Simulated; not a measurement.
# Cs2S4Pd6, LDA with spin-orbit coupling: a self-consistent calculation at fixed positions

Program: an electronic-structure code (development build), plane waves with its own PAW datasets. The cell is a known structure type with other elements put in, at an estimated volume. It was generated, and needn't be a real material.

## Input

Lengths are in Å, energies in eV and positions fractional. Keys for the starting density, mixing and convergence are left out.

```yaml
crystal:
  lattice:
    - [0.0, 4.1456, 0.0]
    - [7.752032, -2.0728, 0.0]
    - [3.363227, 0.0, -7.923252]
  atoms:
    - { symbol: Cs, position: [0.1356, 0.2712, 0.9572] }
    - { symbol: Cs, position: [0.8644, 0.7288, 0.0428] }
    - { symbol: S, position: [0.1924, 0.3848, 0.3167] }
    - { symbol: S, position: [0.8076, 0.6152, 0.6833] }
    - { symbol: Pd, position: [0.5954, 0.1908, 0.3527] }
    - { symbol: Pd, position: [0.4046, 0.8092, 0.6473] }
    - { symbol: Pd, position: [0.6886, 0.3772, 0.5752] }
    - { symbol: Pd, position: [0.3114, 0.6228, 0.4248] }
    - { symbol: Pd, position: [0.0564, 0.1128, 0.6028] }
    - { symbol: Pd, position: [0.9436, 0.8872, 0.3972] }
    - { symbol: S, position: [0.5215, 0.043, 0.7658] }
    - { symbol: S, position: [0.4785, 0.957, 0.2342] }
kpoints:
  mp_grid: { grid: [5, 3, 3], shift: [0.0, 0.5, 0.5] }
magnetization:
  noncollinear: true
  spin_orbit: true
scf:
  occupations: { method: fermi_dirac }
hamiltonian:
  pseudopotentials: { kind: paw_fr }
  xc: lda
basis:
  ecutwfc: 420
```

## Result

- Free energy: -55581.2109 eV per cell, -4631.7676 eV per atom (its zero depends on the PAW datasets)
- Energy extrapolated to zero smearing: -55581.0482 eV per cell
- Valence electrons: 150
- k-points at the start of the run: 23
- Spin: spinor wavefunctions, with every site's spin moment under 0.01 μB

Electrons near each atom are the smooth valence density's integral over a sphere (radii in Å: Cs 1.40, S 1.32, Pd 1.40). The spheres may overlap, only waves up to 11 Å⁻¹ are summed, and the values aren't ionic charges.

| Atom | Electrons |
|---|---|
| Cs 1 | 6.70 |
| Cs 2 | 6.70 |
| S 3 | 5.30 |
| S 4 | 5.30 |
| Pd 5 | 17.28 |
| Pd 6 | 17.28 |
| Pd 7 | 17.29 |
| Pd 8 | 17.29 |
| Pd 9 | 17.30 |
| Pd 10 | 17.30 |
| S 11 | 5.38 |
| S 12 | 5.38 |

Long-wave Fourier components of the smooth valence density, as its integral over the cell times exp(-iG·r), in electrons:

| h k l | d, Å | Re | Im |
|---|---|---|---|
| 0 0 1 | 7.923 | -65.8 | 0.00 |
| 0 1 0 | 7.136 | 13.8 | 0.00 |
| 0 1 1 | 6.781 | -4.69 | 0.00 |
| 0 1 -1 | 4.500 | -2.41 | 0.00 |
| 0 1 2 | 4.237 | -12.6 | 0.00 |
| 1 0 0 | 3.981 | -5.94 | 0.00 |
| 1 -1 0 | 3.981 | -5.94 | 0.00 |
| 0 0 2 | 3.962 | 11.7 | 0.00 |
| 0 2 1 | 3.868 | -1.44 | 0.00 |
| 1 0 1 | 3.724 | 7.14 | 0.00 |
| 1 -1 -1 | 3.724 | 7.14 | 0.00 |
| 0 2 0 | 3.568 | -15.7 | 0.00 |
| 1 0 -1 | 3.411 | 3.86 | 0.00 |
| 1 -1 1 | 3.411 | 3.86 | 0.00 |

This state isn't known to be the ground state.
